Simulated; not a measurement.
# Sc3RhC4, PBE: a self-consistent calculation at fixed positions

Program: an electronic-structure code (development build), plane waves with its own PAW datasets. The cell is a known structure type with other elements put in, at an estimated volume. It was generated, and needn't be a real material.

## Input

Lengths are in Å, energies in eV and positions fractional. Keys for the starting density, mixing and convergence are left out.

```yaml
crystal:
  lattice:
    - [0.0, 4.531347, 0.0]
    - [3.342086, 0.0, 0.0]
    - [1.671043, 2.265674, -6.250639]
  atoms:
    - { symbol: Sc, position: [0.5, 0.0, 0.0] }
    - { symbol: Sc, position: [0.19002, 0.19002, 0.61996] }
    - { symbol: Sc, position: [0.80998, 0.80998, 0.38004] }
    - { symbol: Rh, position: [0.0, 0.5, 0.0] }
    - { symbol: C, position: [0.5298, 0.3708, 0.2584] }
    - { symbol: C, position: [0.2118, 0.3708, 0.2584] }
    - { symbol: C, position: [0.4702, 0.6292, 0.7416] }
    - { symbol: C, position: [0.7882, 0.6292, 0.7416] }
kpoints:
  mp_grid: { grid: [4, 6, 3], shift: [0.0, 0.5, 0.5] }
magnetization:
  spin_polarized: false
scf:
  occupations: { method: fermi_dirac }
  lower_state_search: "off"
hamiltonian:
  pseudopotentials: { kind: paw }
  xc: pbe
basis:
  ecutwfc: 420
```

## Result

- Free energy: -13818.0861 eV per cell, -1727.2608 eV per atom (its zero depends on the PAW datasets)
- Energy extrapolated to zero smearing: -13818.0374 eV per cell
- Valence electrons: 66
- k-points at the start of the run: 36
- Spin: not polarised

Electrons near each atom are the smooth valence density's integral over a sphere (radii in Å: Sc 1.40, Rh 1.40, C 1.06). The spheres may overlap, only waves up to 11 Å⁻¹ are summed, and the values aren't ionic charges.

| Atom | Electrons |
|---|---|
| Sc 1 | 9.90 |
| Sc 2 | 9.81 |
| Sc 3 | 9.81 |
| Rh 4 | 16.51 |
| C 5 | 4.09 |
| C 6 | 4.09 |
| C 7 | 4.09 |
| C 8 | 4.09 |

Long-wave Fourier components of the smooth valence density, as its integral over the cell times exp(-iG·r), in electrons:

| h k l | d, Å | Re | Im |
|---|---|---|---|
| 0 0 1 | 6.251 | 10.1 | 0.00 |
| 1 0 0 | 4.260 | 6.72 | 0.00 |
| 1 0 1 | 4.260 | 6.72 | 0.00 |
| 0 1 0 | 3.229 | -6.53 | 0.00 |
| 0 1 1 | 3.229 | -6.53 | 0.00 |
| 0 0 2 | 3.125 | 8.71 | 0.00 |
| 1 0 2 | 3.067 | -3.31 | 0.00 |
| 1 0 -1 | 3.067 | -3.31 | 0.00 |
| 1 1 1 | 2.690 | 0.64 | 0.00 |
| 1 -1 0 | 2.690 | 0.64 | 0.00 |
| 0 1 2 | 2.607 | -7.64 | 0.00 |
| 0 1 -1 | 2.607 | -7.64 | 0.00 |
| 1 1 0 | 2.471 | -22.0 | 0.00 |
| 1 -1 1 | 2.471 | -22.0 | 0.00 |

This state isn't known to be the ground state.
